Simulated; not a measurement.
# YCoO3, r2SCAN: a self-consistent calculation at fixed positions

Program: an electronic-structure code (development build), plane waves with its own PAW datasets. The cell is a known structure type with other elements put in, at an estimated volume. It was generated, and needn't be a real material.

## Input

Lengths are in Å, energies in eV and positions fractional. Keys for the starting density, mixing and convergence are left out.

```yaml
crystal:
  lattice:
    - [3.765038, 0.0, 0.0]
    - [0.0, 3.765038, 0.0]
    - [0.0, 0.0, 3.765038]
  atoms:
    - { symbol: "Y", position: [0.0, 0.0, 0.0] }
    - { symbol: Co, position: [0.5, 0.5, 0.5] }
    - { symbol: O, position: [0.5, 0.5, 0.0] }
    - { symbol: O, position: [0.0, 0.5, 0.5] }
    - { symbol: O, position: [0.5, 0.0, 0.5] }
kpoints:
  mp_grid: { grid: [5, 5, 5], shift: [0.5, 0.5, 0.5] }
magnetization:
  spin_polarized: false
scf:
  occupations: { method: fermi_dirac }
  lower_state_search: "off"
hamiltonian:
  pseudopotentials: { kind: paw }
  xc: r2scan
basis:
  ecutwfc: 500
```

## Result

- Free energy: -10701.0783 eV per cell, -2140.2157 eV per atom (its zero depends on the PAW datasets)
- Energy extrapolated to zero smearing: -10701.0753 eV per cell
- Valence electrons: 46
- k-points at the start of the run: 10
- Spin: not polarised

Electrons near each atom are the smooth valence density's integral over a sphere (radii in Å: Y 1.40, Co 1.39, O 0.95). The spheres may overlap, only waves up to 11 Å⁻¹ are summed, and the values aren't ionic charges.

| Atom | Electrons |
|---|---|
| Y 1 | 8.58 |
| Co 2 | 18.15 |
| O 3 | 5.75 |
| O 4 | 5.75 |
| O 5 | 5.75 |

Long-wave Fourier components of the smooth valence density, as its integral over the cell times exp(-iG·r), in electrons:

| h k l | d, Å | Re | Im |
|---|---|---|---|
| 0 0 1 | 3.765 | -12.3 | 0.00 |
| 0 1 0 | 3.765 | -12.3 | 0.00 |
| 1 0 0 | 3.765 | -12.3 | 0.00 |
| 0 1 1 | 2.662 | 12.0 | 0.00 |
| 0 1 -1 | 2.662 | 12.0 | 0.00 |
| 1 0 1 | 2.662 | 12.0 | 0.00 |
| 1 0 -1 | 2.662 | 12.0 | 0.00 |
| 1 1 0 | 2.662 | 12.0 | 0.00 |
| 1 -1 0 | 2.662 | 12.0 | 0.00 |
| 1 1 1 | 2.174 | 3.26 | 0.00 |
| 1 1 -1 | 2.174 | 3.26 | 0.00 |
| 1 -1 1 | 2.174 | 3.26 | 0.00 |
| 1 -1 -1 | 2.174 | 3.26 | 0.00 |
| 0 0 2 | 1.883 | 19.8 | 0.00 |

This state isn't known to be the ground state.
